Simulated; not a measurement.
# Ag2Ni2F8, r2SCAN: a self-consistent calculation at fixed positions

Program: an electronic-structure code (development build), plane waves with its own PAW datasets. The cell is a known structure type with other elements put in, at an estimated volume. It was generated, and needn't be a real material.

## Input

Lengths are in Å, energies in eV and positions fractional. Keys for the starting density, mixing and convergence are left out.

```yaml
crystal:
  lattice:
    - [3.43014925, 0.0, 0.0]
    - [0.0, 6.86029851, 0.0]
    - [0.0, 0.0, 6.05264439]
  atoms:
    - { symbol: Ag, position: [0.0, 0.0, 0.0], spin: 0.0 }
    - { symbol: Ag, position: [0.0, 0.5, 0.0], spin: 0.0 }
    - { symbol: Ni, position: [0.5, 0.25, 0.5], spin: 2.0 }
    - { symbol: Ni, position: [0.5, 0.75, 0.5], spin: 2.0 }
    - { symbol: F, position: [0.5, 0.0, 0.5], spin: 0.0 }
    - { symbol: F, position: [0.5, 0.5, 0.5], spin: 0.0 }
    - { symbol: F, position: [0.0, 0.25, 0.5], spin: 0.0 }
    - { symbol: F, position: [0.0, 0.75, 0.5], spin: 0.0 }
    - { symbol: F, position: [0.5, 0.25, 0.215], spin: 0.0 }
    - { symbol: F, position: [0.5, 0.75, 0.215], spin: 0.0 }
    - { symbol: F, position: [0.5, 0.25, 0.785], spin: 0.0 }
    - { symbol: F, position: [0.5, 0.75, 0.785], spin: 0.0 }
kpoints:
  mp_grid: { grid: [5, 3, 3], shift: [0.0, 0.0, 0.0] }
magnetization:
  spin_polarized: true
scf:
  occupations: { method: fermi_dirac, width: 0.0174 }
hamiltonian:
  pseudopotentials: { kind: paw }
  xc: r2scan
basis:
  ecutwfc: 500
```

## Result

- Free energy: -33370.7371 eV per cell, -2780.8948 eV per atom (its zero depends on the PAW datasets)
- Energy extrapolated to zero smearing: -33370.7366 eV per cell
- Valence electrons: 130
- k-points at the start of the run: 12
- Spin: collinear
- Total spin moment of the cell: about 2.0 μB

Electrons near each atom are the smooth valence density's integral over a sphere (radii in Å: Ag 1.40, Ni 1.38, F 0.96). The spheres may overlap, only waves up to 11 Å⁻¹ are summed, and the values aren't ionic charges. The spin moments are the program's own, from other spheres that don't overlap.

| Atom | Electrons | Spin moment, μB |
|---|---|---|
| Ag 1 | 17.65 | 0.00 |
| Ag 2 | 17.65 | 0.00 |
| Ni 3 | 21.01 | 0.89 |
| Ni 4 | 21.01 | 0.89 |
| F 5 | 6.92 | 0.01 |
| F 6 | 6.92 | 0.01 |
| F 7 | 6.93 | 0.03 |
| F 8 | 6.93 | 0.03 |
| F 9 | 6.77 | 0.00 |
| F 10 | 6.77 | 0.00 |
| F 11 | 6.77 | 0.00 |
| F 12 | 6.77 | 0.00 |

Long-wave Fourier components of the smooth valence density, as its integral over the cell times exp(-iG·r), in electrons:

| h k l | d, Å | Re | Im |
|---|---|---|---|
| 0 0 1 | 6.053 | -19.7 | 0.00 |
| 0 2 0 | 3.430 | -23.9 | 0.00 |
| 1 0 0 | 3.430 | -23.9 | 0.00 |
| 0 0 2 | 3.026 | 54.3 | 0.00 |
| 0 2 1 | 2.984 | 47.0 | 0.00 |
| 0 2 -1 | 2.984 | 47.0 | 0.00 |
| 1 0 1 | 2.984 | 47.0 | 0.00 |
| 1 0 -1 | 2.984 | 47.0 | 0.00 |
| 1 2 0 | 2.425 | 45.0 | 0.00 |
| 1 -2 0 | 2.425 | 45.0 | 0.00 |
| 0 2 2 | 2.269 | 13.5 | 0.00 |
| 0 2 -2 | 2.269 | 13.5 | 0.00 |
| 1 0 2 | 2.269 | 13.6 | 0.00 |
| 1 0 -2 | 2.269 | 13.6 | 0.00 |

This state isn't known to be the ground state.
